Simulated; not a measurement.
# Cl4Te4In4, r2SCAN with spin-orbit coupling: a self-consistent calculation at fixed positions

Program: an electronic-structure code (development build), plane waves with its own PAW datasets. The cell is a known structure type with other elements put in, then strained and with its atoms displaced. It was generated, and needn't be a real material.

## Input

Lengths are in Å, energies in eV and positions fractional. Keys for the starting density, mixing and convergence are left out.

```yaml
crystal:
  lattice:
    - [7.495151, -0.01992, 0.036542]
    - [-0.019069, 7.119546, -0.007642]
    - [-3.511945, 0.002021, 6.874786]
  atoms:
    - { symbol: Cl, position: [0.31369, 0.371993, 0.603773] }
    - { symbol: Cl, position: [0.659442, 0.874135, 0.912559] }
    - { symbol: Cl, position: [0.65804, 0.567603, 0.372134] }
    - { symbol: Cl, position: [0.323842, 0.11732, 0.084252] }
    - { symbol: Te, position: [0.828848, 0.337412, 0.06435] }
    - { symbol: Te, position: [0.202262, 0.866901, 0.447826] }
    - { symbol: Te, position: [0.17639, 0.616035, 0.919792] }
    - { symbol: Te, position: [0.805695, 0.17104, 0.565574] }
    - { symbol: In, position: [0.022061, 0.170665, 0.389777] }
    - { symbol: In, position: [0.980523, 0.708401, 0.082407] }
    - { symbol: In, position: [0.962283, 0.832688, 0.612205] }
    - { symbol: In, position: [0.029939, 0.295903, 0.885341] }
kpoints:
  mp_grid: { grid: [3, 3, 3], shift: [0.0, 0.0, 0.0] }
magnetization:
  noncollinear: true
  spin_orbit: true
scf:
  occupations: { method: fermi_dirac }
hamiltonian:
  pseudopotentials: { kind: paw_fr }
  xc: r2scan
basis:
  ecutwfc: 500
```

## Result

- Free energy: -54680.3457 eV per cell, -4556.6955 eV per atom (its zero depends on the PAW datasets)
- Energy extrapolated to zero smearing: -54680.3457 eV per cell
- Valence electrons: 144
- k-points at the start of the run: 14
- Spin: spinor wavefunctions, with every site's spin moment under 0.01 μB

Electrons near each atom are the smooth valence density's integral over a sphere (radii in Å: Cl 1.28, Te 1.40, In 1.40). The spheres may overlap, only waves up to 11 Å⁻¹ are summed, and the values aren't ionic charges.

| Atom | Electrons |
|---|---|
| Cl 1 | 6.21 |
| Cl 2 | 6.19 |
| Cl 3 | 6.14 |
| Cl 4 | 6.22 |
| Te 5 | 14.36 |
| Te 6 | 14.30 |
| Te 7 | 14.43 |
| Te 8 | 14.39 |
| In 9 | 11.80 |
| In 10 | 11.62 |
| In 11 | 11.53 |
| In 12 | 11.95 |

Long-wave Fourier components of the smooth valence density, as its integral over the cell times exp(-iG·r), in electrons:

| h k l | d, Å | Re | Im |
|---|---|---|---|
| 0 1 0 | 7.120 | 2.09 | -6.41 |
| 0 0 1 | 6.892 | 1.45 | 3.71 |
| 1 0 0 | 6.691 | 54.4 | -0.90 |
| 1 0 -1 | 6.476 | 1.04 | -2.88 |
| 0 1 -1 | 4.957 | -26.1 | 3.25 |
| 0 1 1 | 4.947 | -27.8 | 0.34 |
| 1 -1 0 | 4.890 | -16.4 | 2.55 |
| 1 1 0 | 4.862 | 20.0 | -2.90 |
| 1 -1 -1 | 4.799 | -4.89 | 5.44 |
| 1 1 -1 | 4.782 | -10.0 | 7.54 |
| 1 0 1 | 3.986 | 4.69 | 3.06 |
| 1 0 -2 | 3.850 | -3.02 | -0.55 |
| 2 0 -1 | 3.745 | 4.79 | -1.08 |
| 0 2 0 | 3.560 | -31.2 | 2.14 |

This state isn't known to be the ground state.
